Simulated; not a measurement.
# La2Ni2O6, r2SCAN: a self-consistent calculation at fixed positions

Program: an electronic-structure code (development build), plane waves with its own PAW datasets. The cell matches entry 2104129 of the Crystallography Open Database, at 1.040 times its volume per atom.

## Input

Lengths are in Å, energies in eV and positions fractional. Keys for the starting density, mixing and convergence are left out.

```yaml
crystal:
  lattice:
    - [2.7641031, 1.59585526, 4.43896892]
    - [-2.7641031, 1.59585526, 4.43896892]
    - [0.0, -3.19171052, 4.43896892]
  atoms:
    - { symbol: La, position: [0.25, 0.25, 0.25] }
    - { symbol: La, position: [0.75, 0.75, 0.75] }
    - { symbol: Ni, position: [0.0, 0.0, 0.0] }
    - { symbol: Ni, position: [0.5, 0.5, 0.5] }
    - { symbol: O, position: [0.8001, 0.6999, 0.25] }
    - { symbol: O, position: [0.25, 0.8001, 0.6999] }
    - { symbol: O, position: [0.6999, 0.25, 0.8001] }
    - { symbol: O, position: [0.1999, 0.3001, 0.75] }
    - { symbol: O, position: [0.75, 0.1999, 0.3001] }
    - { symbol: O, position: [0.3001, 0.75, 0.1999] }
kpoints:
  mp_grid: { grid: [4, 4, 4], shift: [0.0, 0.0, 0.0] }
magnetization:
  spin_polarized: false
scf:
  occupations: { method: fermi_dirac }
  lower_state_search: "off"
hamiltonian:
  pseudopotentials: { kind: paw }
  xc: r2scan
basis:
  ecutwfc: 500
```

## Result

- Free energy: -27640.1827 eV per cell, -2764.0183 eV per atom (its zero depends on the PAW datasets)
- Energy extrapolated to zero smearing: -27640.1243 eV per cell
- Valence electrons: 94
- k-points at the start of the run: 13
- Spin: not polarised

Electrons near each atom are the smooth valence density's integral over a sphere (radii in Å: La 1.40, Ni 1.38, O 0.95). The spheres may overlap, only waves up to 11 Å⁻¹ are summed, and the values aren't ionic charges.

| Atom | Electrons |
|---|---|
| La 1 | 8.08 |
| La 2 | 8.08 |
| Ni 3 | 18.33 |
| Ni 4 | 18.33 |
| O 5 | 5.69 |
| O 6 | 5.69 |
| O 7 | 5.69 |
| O 8 | 5.69 |
| O 9 | 5.69 |
| O 10 | 5.69 |

Long-wave Fourier components of the smooth valence density, as its integral over the cell times exp(-iG·r), in electrons:

| h k l | d, Å | Re | Im |
|---|---|---|---|
| 1 1 0 | 3.887 | 27.5 | 0.00 |
| 0 1 1 | 3.887 | 27.5 | 0.00 |
| 1 0 1 | 3.887 | 27.5 | 0.00 |
| 0 1 -1 | 2.764 | 23.3 | 0.00 |
| 1 0 -1 | 2.764 | 23.3 | 0.00 |
| 1 -1 0 | 2.764 | 23.3 | 0.00 |
| 1 2 1 | 2.733 | 24.7 | 0.00 |
| 2 1 1 | 2.733 | 24.7 | 0.00 |
| 1 1 2 | 2.733 | 24.7 | 0.00 |
| 1 2 0 | 2.346 | 8.95 | 0.00 |
| 2 1 0 | 2.346 | -8.95 | 0.00 |
| 0 2 1 | 2.346 | -8.95 | 0.00 |
| 2 0 1 | 2.346 | 8.95 | 0.00 |
| 0 1 2 | 2.346 | 8.95 | 0.00 |

This state isn't known to be the ground state.
